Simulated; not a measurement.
# TmSi2Co2, PBE: a self-consistent calculation at fixed positions

Program: an electronic-structure code (development build), plane waves with its own PAW datasets. The cell is a known structure type with other elements put in, at an estimated volume. It was generated, and needn't be a real material.

## Input

Lengths are in Å, energies in eV and positions fractional. Keys for the starting density, mixing and convergence are left out.

```yaml
crystal:
  lattice:
    - [0.0, 4.03401, 0.0]
    - [4.03401, 0.0, 0.0]
    - [2.017005, 2.017005, -4.734384]
  atoms:
    - { symbol: Tm, position: [0.0, 0.0, 0.0] }
    - { symbol: Si, position: [0.3783, 0.3783, 0.2434] }
    - { symbol: Si, position: [0.6217, 0.6217, 0.7566] }
    - { symbol: Co, position: [0.75, 0.25, 0.5] }
    - { symbol: Co, position: [0.25, 0.75, 0.5] }
kpoints:
  mp_grid: { grid: [5, 5, 4], shift: [0.0, 0.0, 0.0] }
magnetization:
  spin_polarized: false
scf:
  occupations: { method: fermi_dirac }
  lower_state_search: "off"
hamiltonian:
  pseudopotentials: { kind: paw }
  xc: pbe
basis:
  ecutwfc: 420
```

## Result

- Free energy: -24438.7128 eV per cell, -4887.7426 eV per atom (its zero depends on the PAW datasets)
- Energy extrapolated to zero smearing: -24438.4898 eV per cell
- Valence electrons: 65
- k-points at the start of the run: 33
- Spin: not polarised

Electrons near each atom are the smooth valence density's integral over a sphere (radii in Å: Tm 1.40, Si 1.40, Co 1.39). The spheres may overlap, only waves up to 11 Å⁻¹ are summed, and the values aren't ionic charges.

| Atom | Electrons |
|---|---|
| Tm 1 | 20.86 |
| Si 2 | 3.73 |
| Si 3 | 3.73 |
| Co 4 | 16.82 |
| Co 5 | 16.82 |

Long-wave Fourier components of the smooth valence density, as its integral over the cell times exp(-iG·r), in electrons:

| h k l | d, Å | Re | Im |
|---|---|---|---|
| 0 0 1 | 4.734 | -10.4 | 0.00 |
| 0 1 0 | 3.711 | 15.0 | 0.00 |
| 0 1 1 | 3.711 | 15.0 | 0.00 |
| 1 0 0 | 3.711 | 15.0 | 0.00 |
| 1 0 1 | 3.711 | 15.0 | 0.00 |
| 1 1 1 | 2.853 | -7.44 | 0.00 |
| 1 -1 0 | 2.853 | -7.45 | 0.00 |
| 0 1 2 | 2.486 | 14.6 | 0.00 |
| 0 1 -1 | 2.486 | 14.6 | 0.00 |
| 1 0 2 | 2.486 | 14.6 | 0.00 |
| 1 0 -1 | 2.486 | 14.6 | 0.00 |
| 1 1 0 | 2.443 | 36.1 | 0.00 |
| 1 1 2 | 2.443 | 36.1 | 0.00 |
| 1 -1 1 | 2.443 | 36.1 | 0.00 |

This state isn't known to be the ground state.
